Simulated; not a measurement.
# O8Zn2Fe4Ge2, r2SCAN: a self-consistent calculation at fixed positions

Program: an electronic-structure code (development build), plane waves with its own PAW datasets. The cell is a known structure type with other elements put in, at an estimated volume. It was generated, and needn't be a real material.

## Input

Lengths are in Å, energies in eV and positions fractional. Keys for the starting density, mixing and convergence are left out.

```yaml
crystal:
  lattice:
    - [6.705076, 0.0, 0.0]
    - [0.0, 5.278127, 0.0]
    - [0.022217, 0.0, 5.175228]
  atoms:
    - { symbol: O, position: [0.265, 0.773, 0.337] }
    - { symbol: O, position: [0.765, 0.227, 0.837] }
    - { symbol: Zn, position: [0.014, 0.189, 0.004] }
    - { symbol: Zn, position: [0.514, 0.811, 0.504] }
    - { symbol: O, position: [0.737, 0.647, 0.427] }
    - { symbol: O, position: [0.237, 0.353, 0.927] }
    - { symbol: O, position: [0.537, 0.109, 0.391] }
    - { symbol: O, position: [0.037, 0.891, 0.891] }
    - { symbol: Fe, position: [0.75, 0.698, 0.0] }
    - { symbol: Fe, position: [0.25, 0.302, 0.5] }
    - { symbol: Ge, position: [0.261, 0.684, 0.001] }
    - { symbol: Ge, position: [0.761, 0.316, 0.501] }
    - { symbol: O, position: [0.927, 0.167, 0.334] }
    - { symbol: O, position: [0.427, 0.833, 0.834] }
    - { symbol: Fe, position: [0.501, 0.199, 0.012] }
    - { symbol: Fe, position: [0.001, 0.801, 0.512] }
kpoints:
  mp_grid: { grid: [3, 4, 4], shift: [0.0, 0.0, 0.0] }
magnetization:
  spin_polarized: false
scf:
  occupations: { method: fermi_dirac }
  lower_state_search: "off"
hamiltonian:
  pseudopotentials: { kind: paw }
  xc: r2scan
basis:
  ecutwfc: 500
```

## Result

- Free energy: -37731.3308 eV per cell, -2358.2082 eV per atom (its zero depends on the PAW datasets)
- Energy extrapolated to zero smearing: -37731.1033 eV per cell
- Valence electrons: 164
- k-points at the start of the run: 21
- Spin: not polarised

Electrons near each atom are the smooth valence density's integral over a sphere (radii in Å: O 0.95, Zn 1.40, Fe 1.40, Ge 1.40). The spheres may overlap, only waves up to 11 Å⁻¹ are summed, and the values aren't ionic charges.

| Atom | Electrons |
|---|---|
| O 1 | 5.78 |
| O 2 | 5.78 |
| Zn 3 | 13.41 |
| Zn 4 | 13.41 |
| O 5 | 5.83 |
| O 6 | 5.83 |
| O 7 | 5.84 |
| O 8 | 5.84 |
| Fe 9 | 15.12 |
| Fe 10 | 15.12 |
| Ge 11 | 14.96 |
| Ge 12 | 14.96 |
| O 13 | 5.95 |
| O 14 | 5.95 |
| Fe 15 | 15.72 |
| Fe 16 | 15.72 |

Long-wave Fourier components of the smooth valence density, as its integral over the cell times exp(-iG·r), in electrons:

| h k l | d, Å | Re | Im |
|---|---|---|---|
| 0 1 0 | 5.278 | 6.92 | 0.00 |
| 1 1 0 | 4.147 | 1.30 | 2.37 |
| 1 -1 0 | 4.147 | -1.30 | -2.37 |
| 1 0 1 | 4.105 | -3.05 | -3.91 |
| 1 0 -1 | 4.088 | -5.24 | -6.20 |
| 0 1 1 | 3.695 | -1.68 | -0.86 |
| 0 1 -1 | 3.695 | 1.68 | -0.86 |
| 2 0 0 | 3.353 | -6.68 | 2.89 |
| 1 1 1 | 3.240 | 1.94 | 4.21 |
| 1 -1 1 | 3.240 | 1.94 | 4.21 |
| 1 1 -1 | 3.232 | 3.39 | 1.97 |
| 1 -1 -1 | 3.232 | 3.39 | 1.97 |
| 2 1 0 | 2.830 | 39.8 | -0.65 |
| 2 -1 0 | 2.830 | 39.8 | -0.65 |

This state isn't known to be the ground state.
